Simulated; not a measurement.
# Dy2As4Cu2, PBE: a self-consistent calculation at fixed positions

Program: an electronic-structure code (development build), plane waves with its own PAW datasets. The cell is a crystal's, with a point defect. It was generated, and needn't be a real material.

## Input

Lengths are in Å, energies in eV and positions fractional. Keys for the starting density, mixing and convergence are left out.

```yaml
crystal:
  lattice:
    - [3.843504, 0.058242, -0.018591]
    - [0.058242, 3.78799, 0.254591]
    - [-0.047134, 0.645458, 9.788806]
  atoms:
    - { symbol: Dy, position: [0.259128, 0.256489, 0.22784] }
    - { symbol: Dy, position: [0.835204, 0.7007, 0.764034] }
    - { symbol: As, position: [0.791771, 0.258098, 0.001726] }
    - { symbol: Cu, position: [0.239727, 0.766669, 0.991498] }
    - { symbol: As, position: [0.747822, 0.744412, 0.355162] }
    - { symbol: As, position: [0.24256, 0.258259, 0.655195] }
    - { symbol: As, position: [0.745094, 0.200934, 0.491927] }
    - { symbol: Cu, position: [0.309811, 0.787565, 0.489794] }
kpoints:
  mp_grid: { grid: [5, 5, 2], shift: [0.5, 0.0, 0.0] }
magnetization:
  spin_polarized: false
scf:
  occupations: { method: fermi_dirac }
  lower_state_search: "off"
hamiltonian:
  pseudopotentials: { kind: paw }
  xc: pbe
basis:
  ecutwfc: 420
```

## Result

- Free energy: -53879.0320 eV per cell, -6734.8790 eV per atom (its zero depends on the PAW datasets)
- Energy extrapolated to zero smearing: -53878.3001 eV per cell
- Valence electrons: 138
- k-points at the start of the run: 26
- Spin: not polarised

Electrons near each atom are the smooth valence density's integral over a sphere (radii in Å: Dy 1.40, As 1.40, Cu 1.40). The spheres may overlap, only waves up to 11 Å⁻¹ are summed, and the values aren't ionic charges.

| Atom | Electrons |
|---|---|
| Dy 1 | 18.04 |
| Dy 2 | 18.13 |
| As 3 | 14.15 |
| Cu 4 | 18.49 |
| As 5 | 14.71 |
| As 6 | 14.46 |
| As 7 | 14.63 |
| Cu 8 | 19.23 |

Long-wave Fourier components of the smooth valence density, as its integral over the cell times exp(-iG·r), in electrons:

| h k l | d, Å | Re | Im |
|---|---|---|---|
| 0 0 1 | 9.723 | -12.4 | -0.40 |
| 0 0 2 | 4.862 | 19.3 | 3.83 |
| 1 0 0 | 3.842 | 4.93 | -10.1 |
| 0 1 0 | 3.762 | 2.22 | 8.16 |
| 0 1 1 | 3.676 | -16.1 | -6.01 |
| 1 0 -1 | 3.589 | 17.9 | -11.8 |
| 1 0 1 | 3.558 | 2.80 | 6.23 |
| 0 1 -1 | 3.361 | 3.78 | 2.55 |
| 0 0 3 | 3.241 | 11.4 | -5.08 |
| 0 1 2 | 3.187 | -15.9 | 11.0 |
| 1 0 -2 | 3.033 | 14.2 | -5.54 |
| 1 0 2 | 2.996 | -29.8 | -5.50 |
| 0 1 -2 | 2.800 | 37.5 | 9.88 |
| 1 1 0 | 2.731 | 0.96 | -4.94 |

This state isn't known to be the ground state.
